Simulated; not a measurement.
# IRbCl2, PBE with spin-orbit coupling: a self-consistent calculation at fixed positions

Program: an electronic-structure code (development build), plane waves with its own PAW datasets. The cell is a known structure type with other elements put in, at an estimated volume. It was generated, and needn't be a real material.

## Input

Lengths are in Å, energies in eV and positions fractional. Keys for the starting density, mixing and convergence are left out.

```yaml
crystal:
  lattice:
    - [5.499632, 0.0, 0.0]
    - [1.820429, 5.189605, 0.0]
    - [1.820429, 1.290598, 5.026567]
  atoms:
    - { symbol: I, position: [0.5, 0.5, 0.5] }
    - { symbol: Rb, position: [0.0, 0.0, 0.0] }
    - { symbol: Cl, position: [0.2913, 0.2913, 0.2913] }
    - { symbol: Cl, position: [0.7087, 0.7087, 0.7087] }
kpoints:
  mp_grid: { grid: [4, 4, 4], shift: [0.5, 0.5, 0.5] }
magnetization:
  noncollinear: true
  spin_orbit: true
scf:
  occupations: { method: fermi_dirac }
hamiltonian:
  pseudopotentials: { kind: paw_fr }
  xc: pbe
basis:
  ecutwfc: 420
```

## Result

- Free energy: -12947.1426 eV per cell, -3236.7856 eV per atom (its zero depends on the PAW datasets)
- Energy extrapolated to zero smearing: -12947.1426 eV per cell
- Valence electrons: 40
- k-points at the start of the run: 10
- Spin: spinor wavefunctions, with every site's spin moment under 0.01 μB

Electrons near each atom are the smooth valence density's integral over a sphere (radii in Å: I 1.40, Rb 1.40, Cl 1.28). The spheres may overlap, only waves up to 11 Å⁻¹ are summed, and the values aren't ionic charges.

| Atom | Electrons |
|---|---|
| I 1 | 14.98 |
| Rb 2 | 7.42 |
| Cl 3 | 6.17 |
| Cl 4 | 6.17 |

Long-wave Fourier components of the smooth valence density, as the integral over the cell of the density times exp(-iG·r), in electrons:

| h k l | d, Å | Re | Im |
|---|---|---|---|
| 1 0 0 | 5.027 | -10.1 | 0.00 |
| 0 0 1 | 5.027 | -10.1 | 0.00 |
| 0 1 0 | 5.027 | -10.1 | 0.00 |
| 1 0 1 | 4.101 | 9.64 | 0.00 |
| 1 1 0 | 4.101 | 9.64 | 0.00 |
| 0 1 1 | 4.101 | 9.64 | 0.00 |
| 1 1 1 | 4.093 | -0.06 | 0.00 |
| 1 0 -1 | 3.181 | 22.4 | 0.00 |
| 1 -1 0 | 3.181 | 22.4 | 0.00 |
| 0 1 -1 | 3.181 | 22.4 | 0.00 |
| 1 1 -1 | 2.688 | -6.88 | 0.00 |
| 1 -1 1 | 2.688 | -6.88 | 0.00 |
| 1 -1 -1 | 2.688 | -6.88 | 0.00 |
| 2 1 1 | 2.682 | 15.9 | 0.00 |

This state isn't known to be the ground state.
